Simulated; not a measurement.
# PRh3, PBE: a self-consistent calculation at fixed positions

Program: an electronic-structure code (development build), plane waves with its own PAW datasets. The cell is a known structure type with other elements put in, then strained and with its atoms displaced. It was generated, and needn't be a real material.

## Input

Lengths are in Å, energies in eV and positions fractional. Keys for the starting density, mixing and convergence are left out.

```yaml
crystal:
  lattice:
    - [3.863124, -0.019145, 0.000773]
    - [-0.019145, 3.861993, -0.011564]
    - [0.000773, -0.011564, 3.899367]
  atoms:
    - { symbol: P, position: [0.989984, 0.034843, 0.966814] }
    - { symbol: Rh, position: [0.025973, 0.513521, 0.465274] }
    - { symbol: Rh, position: [0.517317, 0.965092, 0.469133] }
    - { symbol: Rh, position: [0.494499, 0.47429, 0.945676] }
kpoints:
  mp_grid: { grid: [5, 5, 5], shift: [0.0, 0.0, 0.0] }
magnetization:
  spin_polarized: false
scf:
  occupations: { method: fermi_dirac }
  lower_state_search: "off"
hamiltonian:
  pseudopotentials: { kind: paw }
  xc: pbe
basis:
  ecutwfc: 420
```

## Result

- Free energy: -19964.7807 eV per cell, -4991.1952 eV per atom (its zero depends on the PAW datasets)
- Energy extrapolated to zero smearing: -19964.7457 eV per cell
- Valence electrons: 56
- k-points at the start of the run: 63
- Spin: not polarised

Electrons near each atom are the smooth valence density's integral over a sphere (radii in Å: P 1.39, Rh 1.40). The spheres may overlap, only waves up to 11 Å⁻¹ are summed, and the values aren't ionic charges.

| Atom | Electrons |
|---|---|
| P 1 | 4.48 |
| Rh 2 | 16.31 |
| Rh 3 | 16.30 |
| Rh 4 | 16.32 |

Long-wave Fourier components of the smooth valence density, as the integral over the cell of the density times exp(-iG·r), in electrons:

| h k l | d, Å | Re | Im |
|---|---|---|---|
| 0 0 1 | 3.899 | -10.4 | -0.40 |
| 1 0 0 | 3.863 | -10.2 | -0.96 |
| 0 1 0 | 3.862 | -10.3 | 1.23 |
| 0 1 -1 | 2.752 | -8.94 | -2.03 |
| 1 0 1 | 2.745 | -7.89 | -2.97 |
| 1 -1 0 | 2.745 | -8.08 | 3.09 |
| 1 0 -1 | 2.744 | -7.80 | 3.52 |
| 0 1 1 | 2.736 | -6.51 | -7.42 |
| 1 1 0 | 2.718 | -8.30 | 3.04 |
| 1 -1 1 | 2.249 | 23.8 | 1.99 |
| 1 -1 -1 | 2.240 | 21.8 | -9.69 |
| 1 1 -1 | 2.234 | 23.0 | -5.48 |
| 1 1 1 | 2.225 | 22.4 | 6.10 |
| 0 0 2 | 1.950 | 16.9 | 9.25 |

This state isn't known to be the ground state.
